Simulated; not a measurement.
# CrF6Mg, PBE +U: a self-consistent calculation at fixed positions

Program: an electronic-structure code (development build), plane waves with its own PAW datasets. The cell is strained, with displaced atoms. It was generated, and needn't be a real material.

## Input

Lengths are in Å, energies in eV and positions fractional. Keys for the starting density, mixing and convergence are left out.

```yaml
crystal:
  lattice:
    - [5.021139, -0.000999, -0.008383]
    - [-2.511435, 4.340442, -0.000909]
    - [-0.006637, -2.89836, 4.326677]
  atoms:
    - { symbol: Cr, position: [0.987899, 0.96642, 0.988587] }
    - { symbol: F, position: [0.266838, 0.918594, 0.77021] }
    - { symbol: F, position: [0.848589, 0.100002, 0.730384] }
    - { symbol: F, position: [0.650643, 0.515634, 0.736401] }
    - { symbol: F, position: [0.745153, 0.110973, 0.230444] }
    - { symbol: F, position: [0.183544, 0.94881, 0.275156] }
    - { symbol: F, position: [0.346433, 0.473581, 0.228665] }
    - { symbol: Mg, position: [0.490482, 0.012797, 0.509145] }
kpoints:
  mp_grid: { grid: [5, 5, 4], shift: [0.0, 0.0, 0.0] }
magnetization:
  spin_polarized: true
scf:
  occupations: { method: tetrahedron }
hamiltonian:
  pseudopotentials: { kind: paw }
  xc: pbe
  hubbard:
    projectors: all-electron-ortho-atomic
    sites: [{ species: Cr, l: d, u_eff: 4.06 }]
basis:
  ecutwfc: 420
```

## Result

- Free energy: -10153.7946 eV per cell, -1269.2243 eV per atom (its zero depends on the PAW datasets)
- Valence electrons: 66
- k-points at the start of the run: 51
- Spin: collinear
- Total spin moment of the cell: about 2.0 μB

Electrons near each atom are the smooth valence density's integral over a sphere (radii in Å: Cr 1.40, F 0.96, Mg 1.40). The spheres may overlap, only waves up to 11 Å⁻¹ are summed, and the values aren't ionic charges. The spin moments are the program's own, from other spheres that don't overlap.

| Atom | Electrons | Spin moment, μB |
|---|---|---|
| Cr 1 | 14.70 | 1.62 |
| F 2 | 6.77 | -0.01 |
| F 3 | 6.74 | -0.01 |
| F 4 | 6.79 | -0.01 |
| F 5 | 6.71 | -0.03 |
| F 6 | 6.80 | 0.01 |
| F 7 | 6.72 | -0.03 |
| Mg 8 | 10.85 | 0.00 |

Eigenvalues of the Hubbard occupation matrices (spin up; spin down):

- Cr 1 3d: 0.30 0.33 0.37 0.97 0.97; 0.12 0.13 0.17 0.26 0.29

Long-wave Fourier components of the smooth valence density, as its integral over the cell times exp(-iG·r), in electrons:

| h k l | d, Å | Re | Im |
|---|---|---|---|
| 0 0 1 | 4.323 | 2.89 | 1.26 |
| 1 -1 0 | 4.124 | 3.89 | -3.04 |
| 0 1 -1 | 4.119 | 5.01 | 1.69 |
| 1 0 0 | 4.115 | 0.84 | -0.34 |
| 1 0 -1 | 3.617 | 24.5 | -0.43 |
| 1 -1 1 | 3.608 | 22.7 | 0.75 |
| 0 1 0 | 3.603 | 25.8 | -1.47 |
| 1 -1 -1 | 2.601 | 8.77 | 0.80 |
| 0 1 -2 | 2.600 | 10.9 | 0.40 |
| 1 0 1 | 2.594 | 7.02 | 0.95 |
| 2 -1 0 | 2.511 | 0.87 | 1.08 |
| 1 -2 1 | 2.507 | 1.28 | -2.73 |
| 1 1 -1 | 2.506 | 2.21 | 2.54 |
| 1 0 -2 | 2.231 | -1.41 | -2.23 |

This state isn't known to be the ground state.
